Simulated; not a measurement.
# In4Sr2As4, r2SCAN: a self-consistent calculation at fixed positions

Program: an electronic-structure code (development build), plane waves with its own PAW datasets. The cell matches entry 7707646 of the Crystallography Open Database, at 1.050 times its volume per atom.

## Input

Lengths are in Å, energies in eV and positions fractional. Keys for the starting density, mixing and convergence are left out.

```yaml
crystal:
  lattice:
    - [2.14546, 3.716044, 0.0]
    - [-2.14546, 3.716044, 0.0]
    - [0.0, 0.0, 18.404759]
  atoms:
    - { symbol: In, position: [0.33333, 0.33334, 0.1736] }
    - { symbol: In, position: [0.66667, 0.66666, 0.6736] }
    - { symbol: In, position: [0.33333, 0.33334, 0.3264] }
    - { symbol: In, position: [0.66667, 0.66666, 0.8264] }
    - { symbol: Sr, position: [0.0, 0.0, 0.0] }
    - { symbol: Sr, position: [0.0, 0.0, 0.5] }
    - { symbol: As, position: [0.33333, 0.33334, 0.60916] }
    - { symbol: As, position: [0.66667, 0.66666, 0.10916] }
    - { symbol: As, position: [0.33333, 0.33334, 0.89084] }
    - { symbol: As, position: [0.66667, 0.66666, 0.39084] }
kpoints:
  mp_grid: { grid: [5, 5, 1], shift: [0.0, 0.0, 0.0] }
magnetization:
  spin_polarized: false
scf:
  occupations: { method: fermi_dirac }
  lower_state_search: "off"
hamiltonian:
  pseudopotentials: { kind: paw }
  xc: r2scan
basis:
  ecutwfc: 500
```

## Result

- Free energy: -49023.7753 eV per cell, -4902.3775 eV per atom (its zero depends on the PAW datasets)
- Energy extrapolated to zero smearing: -49023.7696 eV per cell
- Valence electrons: 132
- k-points at the start of the run: 5
- Spin: not polarised

Electrons near each atom are the smooth valence density's integral over a sphere (radii in Å: In 1.40, Sr 1.40, As 1.40). The spheres may overlap, only waves up to 11 Å⁻¹ are summed, and the values aren't ionic charges.

| Atom | Electrons |
|---|---|
| In 1 | 11.41 |
| In 2 | 11.41 |
| In 3 | 11.41 |
| In 4 | 11.41 |
| Sr 5 | 8.01 |
| Sr 6 | 8.01 |
| As 7 | 14.14 |
| As 8 | 14.14 |
| As 9 | 14.14 |
| As 10 | 14.14 |

Long-wave Fourier components of the smooth valence density, as its integral over the cell times exp(-iG·r), in electrons:

| h k l | d, Å | Re | Im |
|---|---|---|---|
| 0 0 2 | 9.202 | 1.40 | 0.00 |
| 0 0 4 | 4.601 | -46.1 | 0.00 |
| 0 1 0 | 3.716 | -29.4 | 0.00 |
| 1 0 0 | 3.716 | -29.4 | 0.00 |
| 1 1 0 | 3.716 | -29.4 | 0.00 |
| 0 1 1 | 3.643 | -1.98 | 0.00 |
| 0 1 -1 | 3.643 | 1.98 | 0.00 |
| 1 0 1 | 3.643 | -1.98 | 0.00 |
| 1 0 -1 | 3.643 | 1.98 | 0.00 |
| 1 1 1 | 3.643 | 1.98 | 0.00 |
| 1 1 -1 | 3.643 | -1.98 | 0.00 |
| 0 1 2 | 3.446 | 16.0 | 0.00 |
| 0 1 -2 | 3.446 | 16.0 | 0.00 |
| 1 0 2 | 3.446 | 16.0 | 0.00 |

This state isn't known to be the ground state.
